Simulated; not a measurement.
# Ba7Cl2, a composed functional: a self-consistent calculation at fixed positions

Program: an electronic-structure code (development build), plane waves with its own PAW datasets. The system is an isolated atom, molecule or cluster in a periodic box.

## Input

Lengths are in Å, energies in eV and positions fractional. Keys for the starting density, mixing and convergence are left out.

```yaml
crystal:
  lattice:
    - [15.631845, 0.0, 0.0]
    - [0.0, 15.631845, 0.0]
    - [0.0, 0.0, 15.631845]
  atoms:
    - { symbol: Ba, position: [0.278625729, 0.5, 0.5] }
    - { symbol: Ba, position: [0.721374271, 0.5, 0.5] }
    - { symbol: Ba, position: [0.5, 0.5, 0.5] }
    - { symbol: Ba, position: [0.389312864, 0.5, 0.305554352] }
    - { symbol: Cl, position: [0.610687136, 0.5, 0.305554352] }
    - { symbol: Ba, position: [0.5, 0.315171718, 0.622111867] }
    - { symbol: Ba, position: [0.389312864, 0.5, 0.694445648] }
    - { symbol: Cl, position: [0.610687136, 0.5, 0.694445648] }
    - { symbol: Ba, position: [0.5, 0.684828282, 0.622111867] }
kpoints:
  mp_grid: { grid: [1, 1, 1], shift: [0, 0, 0] }
magnetization:
  spin_polarized: false
scf:
  occupations: { method: gaussian, width: 0.0491 }
hamiltonian:
  pseudopotentials: { kind: paw }
  xc:
    exchange: pbe
    correlation: pbe
    exx: { coeff: 0.267, omega: 0.245 }
basis:
  ecutwfc: 420
```

## Result

- Free energy: -43839.4036 eV per cell, -4871.0448 eV per atom (its zero depends on the PAW datasets)
- Valence electrons: 84
- k-points at the start of the run: 1
- Spin: not polarised

Electrons near each atom are the smooth valence density's integral over a sphere (radii in Å: Ba 1.40, Cl 1.28). The spheres may overlap, only waves up to 11 Å⁻¹ are summed, and the values aren't ionic charges.

| Atom | Electrons |
|---|---|
| Ba 1 | 7.39 |
| Ba 2 | 7.30 |
| Ba 3 | 7.53 |
| Ba 4 | 7.34 |
| Cl 5 | 6.17 |
| Ba 6 | 7.34 |
| Ba 7 | 7.41 |
| Cl 8 | 6.17 |
| Ba 9 | 7.34 |

Long-wave Fourier components of the smooth valence density, as its integral over the cell times exp(-iG·r), in electrons:

| h k l | d, Å | Re | Im |
|---|---|---|---|
| 0 0 1 | 15.632 | -53.4 | 13.0 |
| 0 1 0 | 15.632 | -68.8 | 0.00 |
| 1 0 0 | 15.632 | -57.2 | -3.33 |
| 0 1 1 | 11.053 | 43.2 | -5.01 |
| 0 1 -1 | 11.053 | 43.2 | 5.01 |
| 1 0 1 | 11.053 | 34.1 | -11.1 |
| 1 0 -1 | 11.053 | 33.6 | 13.7 |
| 1 1 0 | 11.053 | 44.0 | 2.93 |
| 1 -1 0 | 11.053 | 44.0 | 2.93 |
| 1 1 1 | 9.025 | -25.2 | 3.62 |
| 1 1 -1 | 9.025 | -24.9 | -6.04 |
| 1 -1 1 | 9.025 | -25.2 | 3.62 |
| 1 -1 -1 | 9.025 | -24.9 | -6.04 |
| 0 0 2 | 7.816 | 3.07 | -16.1 |

This state isn't known to be the ground state.
